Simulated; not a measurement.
# Ho2Al2O4H4, a composed functional: a self-consistent calculation at fixed positions

Program: an electronic-structure code (development build), plane waves with its own PAW datasets. The cell is a known structure type with other elements put in, at an estimated volume. It was generated, and needn't be a real material.

## Input

Lengths are in Å, energies in eV and positions fractional. Keys for the starting density, mixing and convergence are left out.

```yaml
crystal:
  lattice:
    - [5.973601, 0.0, 0.0]
    - [0.0, 3.482598, 0.0]
    - [-1.865089, 0.0, 6.081076]
  atoms:
    - { symbol: Ho, position: [0.28667, 0.25, 0.11399] }
    - { symbol: Ho, position: [0.71333, 0.75, 0.88601] }
    - { symbol: Al, position: [0.233, 0.75, 0.4283] }
    - { symbol: Al, position: [0.767, 0.25, 0.5717] }
    - { symbol: O, position: [0.1046, 0.75, 0.9101] }
    - { symbol: O, position: [0.8954, 0.25, 0.0899] }
    - { symbol: H, position: [0.1276, 0.75, 0.7698] }
    - { symbol: H, position: [0.8724, 0.25, 0.2302] }
    - { symbol: O, position: [0.5498, 0.75, 0.163] }
    - { symbol: O, position: [0.4502, 0.25, 0.837] }
    - { symbol: H, position: [0.6611, 0.75, 0.303] }
    - { symbol: H, position: [0.3389, 0.25, 0.697] }
kpoints:
  mp_grid: { grid: [3, 5, 3], shift: [0.5, 0.5, 0.0] }
magnetization:
  spin_polarized: false
scf:
  occupations: { method: cold, width: 0.2292 }
  lower_state_search: "off"
hamiltonian:
  pseudopotentials: { kind: paw }
  xc:
    exchange: { pbe: { weight: 1.0, kappa: 1.227, mu: 0.1421 } }
    correlation: lda
basis:
  ecutwfc: 420
```

## Result

- Free energy: -26021.4204 eV per cell, -2168.4517 eV per atom (its zero depends on the PAW datasets)
- Energy extrapolated to zero smearing: -26021.3830 eV per cell
- Valence electrons: 76
- k-points at the start of the run: 15
- Spin: not polarised

Electrons near each atom are the smooth valence density's integral over a sphere (radii in Å: Ho 1.40, Al 1.40, O 0.95, H 0.66). The spheres may overlap, only waves up to 11 Å⁻¹ are summed, and the values aren't ionic charges.

| Atom | Electrons |
|---|---|
| Ho 1 | 19.33 |
| Ho 2 | 19.33 |
| Al 3 | 1.94 |
| Al 4 | 1.94 |
| O 5 | 5.97 |
| O 6 | 5.97 |
| H 7 | 1.15 |
| H 8 | 1.15 |
| O 9 | 5.96 |
| O 10 | 5.96 |
| H 11 | 1.15 |
| H 12 | 1.15 |

Long-wave Fourier components of the smooth valence density, as its integral over the cell times exp(-iG·r), in electrons:

| h k l | d, Å | Re | Im |
|---|---|---|---|
| 0 0 1 | 6.081 | 39.2 | 0.00 |
| 1 0 0 | 5.711 | -9.42 | 0.00 |
| 1 0 -1 | 4.950 | 11.1 | 0.00 |
| 1 0 1 | 3.662 | -16.2 | 0.00 |
| 1 0 -2 | 3.085 | 24.6 | 0.00 |
| 0 0 2 | 3.041 | 2.28 | 0.00 |
| 0 1 1 | 3.022 | -14.7 | 0.00 |
| 0 1 -1 | 3.022 | 14.7 | 0.00 |
| 1 1 0 | 2.973 | -23.0 | 0.00 |
| 1 -1 0 | 2.973 | 23.0 | 0.00 |
| 2 0 -1 | 2.937 | -19.7 | 0.00 |
| 2 0 0 | 2.856 | -15.6 | 0.00 |
| 1 1 -1 | 2.848 | -8.17 | 0.00 |
| 1 -1 -1 | 2.848 | 8.17 | 0.00 |

This state isn't known to be the ground state.
